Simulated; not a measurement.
# Pd4Ni2P4, PBE +U: a self-consistent calculation at fixed positions

Program: an electronic-structure code (development build), plane waves with its own PAW datasets. The cell is a known structure type with other elements put in, then strained and with its atoms displaced. It was generated, and needn't be a real material.

## Input

Lengths are in Å, energies in eV and positions fractional. Keys for the starting density, mixing and convergence are left out.

```yaml
crystal:
  lattice:
    - [2.963405, -0.012277, -0.03617]
    - [1.503272, -5.083371, -0.04058]
    - [0.125378, -0.044385, -10.141967]
  atoms:
    - { symbol: Pd, position: [0.228878, 0.528501, 0.746176] }
    - { symbol: Pd, position: [0.783835, 0.422157, 0.257233] }
    - { symbol: Pd, position: [0.034465, 0.989763, 0.017692] }
    - { symbol: Pd, position: [0.995934, 0.976865, 0.512706] }
    - { symbol: Ni, position: [0.517147, 0.090084, 0.745954] }
    - { symbol: Ni, position: [0.554983, 0.942932, 0.261097] }
    - { symbol: P, position: [0.207743, 0.572116, 0.954814] }
    - { symbol: P, position: [0.812632, 0.394742, 0.46223] }
    - { symbol: P, position: [0.760094, 0.439962, 0.047891] }
    - { symbol: P, position: [0.193857, 0.587098, 0.536816] }
kpoints:
  mp_grid: { grid: [6, 4, 2], shift: [0.0, 0.0, 0.5] }
magnetization:
  spin_polarized: false
scf:
  occupations: { method: gaussian, width: 0.0255 }
  lower_state_search: "off"
hamiltonian:
  pseudopotentials: { kind: paw }
  xc: pbe
  hubbard:
    projectors: all-electron-ortho-atomic
    sites:
      - { species: Ni, l: d, u_eff: 3.85 }
      - { species: Pd, l: d, u_eff: 1.46 }
basis:
  ecutwfc: 420
```

## Result

- Free energy: -42582.5557 eV per cell, -4258.2556 eV per atom (its zero depends on the PAW datasets)
- Energy extrapolated to zero smearing: -42582.5546 eV per cell
- Valence electrons: 128
- k-points at the start of the run: 24
- Spin: not polarised

Electrons near each atom are the smooth valence density's integral over a sphere (radii in Å: Pd 1.40, Ni 1.38, P 1.39). The spheres may overlap, only waves up to 11 Å⁻¹ are summed, and the values aren't ionic charges.

| Atom | Electrons |
|---|---|
| Pd 1 | 17.82 |
| Pd 2 | 17.77 |
| Pd 3 | 17.41 |
| Pd 4 | 17.80 |
| Ni 5 | 17.39 |
| Ni 6 | 17.21 |
| P 7 | 6.18 |
| P 8 | 6.16 |
| P 9 | 6.09 |
| P 10 | 6.51 |

Eigenvalues of the Hubbard occupation matrices (for one spin):

- Pd 1 4d: 0.83 0.96 0.96 0.96 0.98
- Pd 2 4d: 0.84 0.95 0.96 0.97 0.98
- Pd 3 4d: 0.83 0.96 0.97 0.97 0.98
- Pd 4 4d: 0.83 0.95 0.95 0.97 0.98
- Ni 5 3d: 0.79 0.91 0.94 0.96 0.96
- Ni 6 3d: 0.80 0.91 0.92 0.96 0.98

Long-wave Fourier components of the smooth valence density, as its integral over the cell times exp(-iG·r), in electrons:

| h k l | d, Å | Re | Im |
|---|---|---|---|
| 0 0 1 | 10.139 | -3.05 | -0.59 |
| 0 1 0 | 5.077 | 18.6 | -4.34 |
| 0 0 2 | 5.070 | -20.8 | -3.78 |
| 0 1 1 | 4.556 | 2.08 | -3.97 |
| 0 1 -1 | 4.524 | -3.72 | 2.75 |
| 0 1 2 | 3.603 | 17.1 | 5.33 |
| 0 1 -2 | 3.572 | 16.6 | 13.2 |
| 0 0 3 | 3.380 | 5.85 | -1.58 |
| 1 1 0 | 2.850 | 3.44 | 8.84 |
| 1 0 0 | 2.838 | 1.78 | 3.67 |
| 0 1 3 | 2.825 | -5.49 | 0.35 |
| 0 1 -3 | 2.802 | 7.98 | -2.07 |
| 1 1 1 | 2.763 | -30.3 | -3.45 |
| 1 0 1 | 2.748 | 25.7 | -4.91 |

This state isn't known to be the ground state.
